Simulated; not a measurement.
# RhCd2, PBE: a self-consistent calculation at fixed positions

Program: an electronic-structure code (development build), plane waves with its own PAW datasets. The cell is a known structure type with other elements put in, then strained and with its atoms displaced. It was generated, and needn't be a real material.

## Input

Lengths are in Å, energies in eV and positions fractional. Keys for the starting density, mixing and convergence are left out.

```yaml
crystal:
  lattice:
    - [4.683567, 0.001286, -0.041624]
    - [0.001286, 4.389214, -0.115176]
    - [-0.02742, -0.075873, 2.988008]
  atoms:
    - { symbol: Rh, position: [0.975234, 0.012867, 0.057321] }
    - { symbol: Cd, position: [0.960077, 0.505446, 0.407239] }
    - { symbol: Cd, position: [0.474958, 0.023437, 0.546671] }
kpoints:
  mp_grid: { grid: [4, 4, 6], shift: [0.0, 0.5, 0.0] }
magnetization:
  spin_polarized: false
scf:
  occupations: { method: fermi_dirac }
  lower_state_search: "off"
hamiltonian:
  pseudopotentials: { kind: paw }
  xc: pbe
basis:
  ecutwfc: 420
```

## Result

- Free energy: -22911.5807 eV per cell, -7637.1936 eV per atom (its zero depends on the PAW datasets)
- Energy extrapolated to zero smearing: -22911.5611 eV per cell
- Valence electrons: 57
- k-points at the start of the run: 48
- Spin: not polarised

Electrons near each atom are the smooth valence density's integral over a sphere (radii in Å: Rh 1.40, Cd 1.40). The spheres may overlap, only waves up to 11 Å⁻¹ are summed, and the values aren't ionic charges.

| Atom | Electrons |
|---|---|
| Rh 1 | 16.41 |
| Cd 2 | 19.03 |
| Cd 3 | 18.81 |

Long-wave Fourier components of the smooth valence density, as its integral over the cell times exp(-iG·r), in electrons:

| h k l | d, Å | Re | Im |
|---|---|---|---|
| 1 0 0 | 4.683 | 13.5 | 3.70 |
| 0 1 0 | 4.385 | 13.4 | -2.94 |
| 1 -1 0 | 3.201 | -15.9 | -5.49 |
| 1 1 0 | 3.201 | -16.5 | -2.31 |
| 0 0 1 | 2.985 | -14.0 | -7.30 |
| 1 0 -1 | 2.538 | 7.34 | 13.5 |
| 0 1 -1 | 2.529 | 6.64 | -6.01 |
| 1 0 1 | 2.497 | 12.4 | -12.1 |
| 0 1 1 | 2.410 | 7.13 | 7.01 |
| 2 0 0 | 2.341 | 27.9 | 11.2 |
| 1 1 -1 | 2.239 | 26.9 | 2.69 |
| 1 -1 1 | 2.211 | 24.7 | 7.07 |
| 0 2 0 | 2.192 | 27.6 | -4.92 |
| 1 -1 -1 | 2.156 | 24.1 | 6.92 |

This state isn't known to be the ground state.
